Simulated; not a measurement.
# Tl8C8, a composed functional: a self-consistent calculation at fixed positions

Program: an electronic-structure code (development build), plane waves with its own PAW datasets. The cell is a slab in vacuum. It was generated, and needn't be a real material.

## Input

Lengths are in Å, energies in eV and positions fractional. Keys for the starting density, mixing and convergence are left out.

```yaml
crystal:
  lattice:
    - [3.965333, 0.0, 0.0]
    - [-0.00404, 3.974086, 0.0]
    - [0.0, 0.0, 46.93425057]
  atoms:
    - { symbol: Tl, position: [0.02064, 0.019481, 0.18110442] }
    - { symbol: Tl, position: [0.993543, 0.010908, 0.26947194] }
    - { symbol: Tl, position: [0.001516, 0.974321, 0.35502431] }
    - { symbol: Tl, position: [0.977886, 0.967816, 0.43729961] }
    - { symbol: Tl, position: [0.982108, 0.951892, 0.52384137] }
    - { symbol: Tl, position: [0.012356, 0.970317, 0.60864861] }
    - { symbol: Tl, position: [0.030319, 0.953207, 0.69127843] }
    - { symbol: Tl, position: [0.97499, 0.945877, 0.77739059] }
    - { symbol: C, position: [0.507962, 0.497609, 0.22521167] }
    - { symbol: C, position: [0.525197, 0.475483, 0.31040668] }
    - { symbol: C, position: [0.469777, 0.47868, 0.39717654] }
    - { symbol: C, position: [0.541567, 0.479646, 0.48316895] }
    - { symbol: C, position: [0.514631, 0.450791, 0.56436078] }
    - { symbol: C, position: [0.487962, 0.459972, 0.64895702] }
    - { symbol: C, position: [0.463019, 0.458973, 0.73842133] }
    - { symbol: C, position: [0.501971, 0.449929, 0.81889559] }
kpoints:
  mp_grid: { grid: [5, 5, 1], shift: [0.0, 0.0, 0.0] }
magnetization:
  spin_polarized: false
scf:
  occupations: { method: fermi_dirac, width: 0.0407 }
  lower_state_search: "off"
hamiltonian:
  pseudopotentials: { kind: paw }
  xc:
    exchange: { pbe: { weight: 1.0, kappa: 0.836, mu: 0.1767 } }
    correlation: pbesol
efield:
  axis: 3
  dipole_correction: true
  amplitude: 0.211
basis:
  ecutwfc: 420
```

## Result

- Free energy: -93055.8708 eV per cell, -5815.9919 eV per atom (its zero depends on the PAW datasets)
- Energy extrapolated to zero smearing: -93055.8198 eV per cell
- Valence electrons: 136
- k-points at the start of the run: 13
- Spin: not polarised

Electrons near each atom are the smooth valence density's integral over a sphere (radii in Å: Tl 1.40, C 1.06). The spheres may overlap, only waves up to 11 Å⁻¹ are summed, and the values aren't ionic charges.

| Atom | Electrons |
|---|---|
| Tl 1 | 11.10 |
| Tl 2 | 11.07 |
| Tl 3 | 11.08 |
| Tl 4 | 11.07 |
| Tl 5 | 11.07 |
| Tl 6 | 11.07 |
| Tl 7 | 11.08 |
| Tl 8 | 11.06 |
| C 9 | 2.93 |
| C 10 | 2.92 |
| C 11 | 2.93 |
| C 12 | 2.92 |
| C 13 | 2.92 |
| C 14 | 2.93 |
| C 15 | 2.92 |
| C 16 | 2.86 |

Long-wave Fourier components of the smooth valence density, as its integral over the cell times exp(-iG·r), in electrons:

| h k l | d, Å | Re | Im |
|---|---|---|---|
| 0 0 1 | 46.934 | -54.1 | -3.00 |
| 0 0 2 | 23.467 | -28.2 | -3.85 |
| 0 0 3 | 15.645 | -2.46 | -1.04 |
| 0 0 4 | 11.734 | 11.0 | 3.05 |
| 0 0 5 | 9.387 | 13.1 | 5.18 |
| 0 0 6 | 7.822 | 2.81 | 2.18 |
| 0 0 7 | 6.705 | -6.61 | -3.01 |
| 0 0 8 | 5.867 | -7.43 | -11.5 |
| 0 0 9 | 5.215 | -3.85 | -1.10 |
| 0 0 10 | 4.693 | 3.89 | 9.69 |
| 0 0 11 | 4.267 | 9.77 | 28.2 |
| 0 1 0 | 3.974 | 46.2 | 6.83 |
| 1 0 0 | 3.965 | 47.2 | 0.58 |
| 0 1 1 | 3.960 | -23.0 | -10.4 |

This state isn't known to be the ground state.
